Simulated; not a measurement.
# Si2Au2, r2SCAN +U: a self-consistent calculation at fixed positions

Program: an electronic-structure code (development build), plane waves with its own PAW datasets. The cell is a known structure type with other elements put in, at an estimated volume. It was generated, and needn't be a real material.

## Input

Lengths are in Å, energies in eV and positions fractional. Keys for the starting density, mixing and convergence are left out.

```yaml
crystal:
  lattice:
    - [3.806211, 0.0, 0.0]
    - [0.0, 3.806211, 0.0]
    - [0.0, 0.0, 4.850499]
  atoms:
    - { symbol: Si, position: [0.5, 0.0, 0.2369] }
    - { symbol: Si, position: [0.0, 0.5, 0.7631] }
    - { symbol: Au, position: [0.0, 0.0, 0.0] }
    - { symbol: Au, position: [0.5, 0.5, 0.0] }
kpoints:
  mp_grid: { grid: [5, 5, 4], shift: [0.0, 0.0, 0.0] }
magnetization:
  spin_polarized: false
scf:
  occupations: { method: fermi_dirac }
  lower_state_search: "off"
hamiltonian:
  pseudopotentials: { kind: paw }
  xc: r2scan
  hubbard:
    projectors: all-electron-ortho-atomic
    sites: [{ species: Au, l: d, u_eff: 4.1 }]
basis:
  ecutwfc: 500
```

## Result

- Free energy: -27597.2178 eV per cell, -6899.3045 eV per atom (its zero depends on the PAW datasets)
- Energy extrapolated to zero smearing: -27597.1930 eV per cell
- Valence electrons: 46
- k-points at the start of the run: 18
- Spin: not polarised

Electrons near each atom are the smooth valence density's integral over a sphere (radii in Å: Si 1.40, Au 1.40). The spheres may overlap, only waves up to 11 Å⁻¹ are summed, and the values aren't ionic charges.

| Atom | Electrons |
|---|---|
| Si 1 | 4.43 |
| Si 2 | 4.43 |
| Au 3 | 18.84 |
| Au 4 | 18.84 |

Eigenvalues of the Hubbard occupation matrices (for one spin):

- Au 3 5d: 0.94 0.95 0.95 0.97 0.97
- Au 4 5d: 0.94 0.95 0.95 0.97 0.97

Long-wave Fourier components of the smooth valence density, as its integral over the cell times exp(-iG·r), in electrons:

| h k l | d, Å | Re | Im |
|---|---|---|---|
| 0 0 1 | 4.851 | 31.4 | 0.00 |
| 0 1 1 | 2.994 | 0.00 | -2.07 |
| 0 1 -1 | 2.994 | 0.00 | 2.07 |
| 1 0 1 | 2.994 | 0.00 | 2.07 |
| 1 0 -1 | 2.994 | 0.00 | -2.07 |
| 1 1 0 | 2.691 | 19.7 | 0.00 |
| 1 -1 0 | 2.691 | 19.7 | 0.00 |
| 0 0 2 | 2.425 | 17.8 | 0.00 |
| 1 1 1 | 2.353 | 17.9 | 0.00 |
| 1 1 -1 | 2.353 | 17.9 | 0.00 |
| 1 -1 1 | 2.353 | 17.9 | 0.00 |
| 1 -1 -1 | 2.353 | 17.9 | 0.00 |
| 0 1 2 | 2.045 | 0.00 | -0.21 |
| 0 1 -2 | 2.045 | 0.00 | 0.21 |

This state isn't known to be the ground state.
